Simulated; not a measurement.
# Au3Cd3Pr3, PBE: a self-consistent calculation at fixed positions

Program: an electronic-structure code (development build), plane waves with its own PAW datasets. The cell is a known structure type with other elements put in, then strained and with its atoms displaced. It was generated, and needn't be a real material.

## Input

Lengths are in Å, energies in eV and positions fractional. Keys for the starting density, mixing and convergence are left out.

```yaml
crystal:
  lattice:
    - [7.906071, -0.12934, -0.1273]
    - [-4.065047, 6.781767, -0.011593]
    - [-0.06694, -0.045687, 4.078911]
  atoms:
    - { symbol: Au, position: [0.331429, 0.657159, 0.014425] }
    - { symbol: Au, position: [0.652674, 0.328971, 0.993096] }
    - { symbol: Cd, position: [0.255695, 0.992815, 0.990366] }
    - { symbol: Cd, position: [0.769913, 0.767824, 0.00761] }
    - { symbol: Cd, position: [0.007304, 0.233415, 0.00147] }
    - { symbol: Au, position: [0.993655, 0.994747, 0.50091] }
    - { symbol: Pr, position: [0.592589, 0.011746, 0.500747] }
    - { symbol: Pr, position: [0.403008, 0.396773, 0.489581] }
    - { symbol: Pr, position: [0.989252, 0.57938, 0.470525] }
kpoints:
  mp_grid: { grid: [3, 3, 5], shift: [0.0, 0.5, 0.0] }
magnetization:
  spin_polarized: false
scf:
  occupations: { method: fermi_dirac }
  lower_state_search: "off"
hamiltonian:
  pseudopotentials: { kind: paw }
  xc: pbe
basis:
  ecutwfc: 420
```

## Result

- Free energy: -85018.5414 eV per cell, -9446.5046 eV per atom (its zero depends on the PAW datasets)
- Energy extrapolated to zero smearing: -85017.8294 eV per cell
- Valence electrons: 156
- k-points at the start of the run: 23
- Spin: not polarised

Electrons near each atom are the smooth valence density's integral over a sphere (radii in Å: Au 1.40, Cd 1.40, Pr 1.40). The spheres may overlap, only waves up to 11 Å⁻¹ are summed, and the values aren't ionic charges.

| Atom | Electrons |
|---|---|
| Au 1 | 17.87 |
| Au 2 | 17.94 |
| Cd 3 | 18.83 |
| Cd 4 | 18.86 |
| Cd 5 | 18.85 |
| Au 6 | 17.99 |
| Pr 7 | 10.39 |
| Pr 8 | 10.39 |
| Pr 9 | 10.38 |

Long-wave Fourier components of the smooth valence density, as its integral over the cell times exp(-iG·r), in electrons:

| h k l | d, Å | Re | Im |
|---|---|---|---|
| 1 -1 0 | 6.911 | 13.5 | -1.33 |
| 0 1 0 | 6.713 | 14.5 | -1.52 |
| 1 0 0 | 6.711 | 11.8 | -0.72 |
| 0 0 1 | 4.077 | 38.5 | -2.51 |
| 1 -2 0 | 3.951 | 17.8 | -13.9 |
| 2 -1 0 | 3.950 | 23.1 | 19.5 |
| 1 1 0 | 3.839 | 17.5 | -8.94 |
| 1 0 -1 | 3.547 | -6.57 | -1.44 |
| 1 -1 -1 | 3.538 | -6.57 | -0.09 |
| 0 1 -1 | 3.521 | -6.80 | -1.77 |
| 1 -1 1 | 3.485 | -2.72 | 0.24 |
| 2 -2 0 | 3.455 | -3.24 | 6.16 |
| 0 1 1 | 3.449 | -2.00 | 3.69 |
| 1 0 1 | 3.424 | -6.64 | -3.05 |

This state isn't known to be the ground state.
